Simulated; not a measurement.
# NiO2Zr2Br2, a composed functional: a self-consistent calculation at fixed positions

Program: an electronic-structure code (development build), plane waves with its own PAW datasets. The cell is a known structure type with other elements put in, at an estimated volume. It was generated, and needn't be a real material.

## Input

Lengths are in Å, energies in eV and positions fractional. Keys for the starting density, mixing and convergence are left out.

```yaml
crystal:
  lattice:
    - [0.0, 3.735682, 0.0]
    - [3.735682, 0.0, 0.0]
    - [1.867841, 1.867841, -8.321653]
  atoms:
    - { symbol: Ni, position: [0.0, 0.0, 0.0] }
    - { symbol: O, position: [0.5, 0.0, 0.0] }
    - { symbol: O, position: [0.0, 0.5, 0.0] }
    - { symbol: Zr, position: [0.4097, 0.4097, 0.1806] }
    - { symbol: Zr, position: [0.5903, 0.5903, 0.8194] }
    - { symbol: Br, position: [0.1707, 0.1707, 0.6586] }
    - { symbol: Br, position: [0.8293, 0.8293, 0.3414] }
kpoints:
  mp_grid: { grid: [5, 5, 2], shift: [0.5, 0.5, 0.0] }
magnetization:
  spin_polarized: false
scf:
  occupations: { method: fermi_dirac }
  lower_state_search: "off"
hamiltonian:
  pseudopotentials: { kind: paw }
  xc: { exchange: r2scan, correlation: pbesol }
basis:
  ecutwfc: 500
```

## Result

- Free energy: -20996.3530 eV per cell, -2999.4790 eV per atom (its zero depends on the PAW datasets)
- Energy extrapolated to zero smearing: -20996.2784 eV per cell
- Valence electrons: 68
- k-points at the start of the run: 18
- Spin: not polarised

Electrons near each atom are the smooth valence density's integral over a sphere (radii in Å: Ni 1.38, O 0.95, Zr 1.40, Br 1.40). The spheres may overlap, only waves up to 11 Å⁻¹ are summed, and the values aren't ionic charges.

| Atom | Electrons |
|---|---|
| Ni 1 | 18.88 |
| O 2 | 5.82 |
| O 3 | 5.82 |
| Zr 4 | 9.95 |
| Zr 5 | 9.95 |
| Br 6 | 6.21 |
| Br 7 | 6.21 |

Long-wave Fourier components of the smooth valence density, as its integral over the cell times exp(-iG·r), in electrons:

| h k l | d, Å | Re | Im |
|---|---|---|---|
| 0 0 1 | 8.322 | 31.1 | 0.00 |
| 0 0 2 | 4.161 | 12.2 | 0.00 |
| 0 1 0 | 3.645 | 6.36 | 0.00 |
| 0 1 1 | 3.645 | 6.36 | 0.00 |
| 1 0 0 | 3.645 | 6.36 | 0.00 |
| 1 0 1 | 3.645 | 6.36 | 0.00 |
| 0 1 2 | 3.099 | 9.27 | 0.00 |
| 0 1 -1 | 3.099 | 9.27 | 0.00 |
| 1 0 2 | 3.099 | 9.27 | 0.00 |
| 1 0 -1 | 3.099 | 9.27 | 0.00 |
| 0 0 3 | 2.774 | 16.0 | 0.00 |
| 1 1 1 | 2.642 | 19.2 | 0.00 |
| 1 -1 0 | 2.642 | 19.2 | 0.00 |
| 1 1 0 | 2.518 | 6.58 | 0.00 |

This state isn't known to be the ground state.
